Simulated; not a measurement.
# B4Ir3Ga2, PBE: a self-consistent calculation at fixed positions

Program: an electronic-structure code (development build), plane waves with its own PAW datasets. The cell is a crystal's, with a point defect. It was generated, and needn't be a real material.

## Input

Lengths are in Å, energies in eV and positions fractional. Keys for the starting density, mixing and convergence are left out.

```yaml
crystal:
  lattice:
    - [0.014259, 4.535686, 2.878482]
    - [0.002169, -4.529577, 2.868859]
    - [5.20056, 0.00395, -2.858679]
  atoms:
    - { symbol: B, position: [0.324582, 0.663712, 0.996782] }
    - { symbol: B, position: [0.675451, 0.321431, 0.991517] }
    - { symbol: B, position: [0.425392, 0.574048, 0.504767] }
    - { symbol: B, position: [0.036451, 0.920175, 0.482029] }
    - { symbol: Ir, position: [0.627381, 0.636057, 0.262129] }
    - { symbol: Ir, position: [0.410627, 0.91495, 0.772044] }
    - { symbol: Ir, position: [0.166676, 0.651817, 0.266896] }
    - { symbol: Ga, position: [0.015931, 0.018202, 0.99372] }
    - { symbol: Ga, position: [0.762565, 0.259563, 0.499442] }
kpoints:
  mp_grid: { grid: [4, 4, 4], shift: [0.5, 0.5, 0.0] }
magnetization:
  spin_polarized: false
scf:
  occupations: { method: fermi_dirac }
  lower_state_search: "off"
hamiltonian:
  pseudopotentials: { kind: paw }
  xc: pbe
basis:
  ecutwfc: 420
```

## Result

- Free energy: -43991.6408 eV per cell, -4887.9601 eV per atom (its zero depends on the PAW datasets)
- Energy extrapolated to zero smearing: -43991.5754 eV per cell
- Valence electrons: 89
- k-points at the start of the run: 32
- Spin: not polarised

Electrons near each atom are the smooth valence density's integral over a sphere (radii in Å: B 1.15, Ir 1.40, Ga 1.40). The spheres may overlap, only waves up to 11 Å⁻¹ are summed, and the values aren't ionic charges.

| Atom | Electrons |
|---|---|
| B 1 | 3.06 |
| B 2 | 3.14 |
| B 3 | 3.10 |
| B 4 | 3.07 |
| Ir 5 | 16.66 |
| Ir 6 | 16.40 |
| Ir 7 | 16.58 |
| Ga 8 | 11.65 |
| Ga 9 | 11.65 |

Long-wave Fourier components of the smooth valence density, as its integral over the cell times exp(-iG·r), in electrons:

| h k l | d, Å | Re | Im |
|---|---|---|---|
| 0 0 1 | 5.209 | -0.57 | -13.6 |
| 1 -1 0 | 4.533 | -12.8 | 2.37 |
| 1 0 0 | 4.414 | -3.94 | -0.71 |
| 0 1 0 | 4.402 | 3.12 | 17.1 |
| 1 0 -1 | 4.393 | 1.24 | -2.49 |
| 0 1 -1 | 4.391 | -1.63 | -20.8 |
| 1 -1 1 | 3.424 | 15.8 | -11.2 |
| 1 -1 -1 | 3.415 | 12.2 | 10.4 |
| 1 1 -1 | 2.874 | -8.62 | 4.96 |
| 1 0 1 | 2.833 | 9.20 | -15.1 |
| 0 1 1 | 2.828 | 20.4 | 25.5 |
| 0 1 -2 | 2.819 | 14.4 | -28.6 |
| 1 0 -2 | 2.817 | 15.7 | 14.4 |
| 0 0 2 | 2.604 | -4.13 | 6.53 |

This state isn't known to be the ground state.
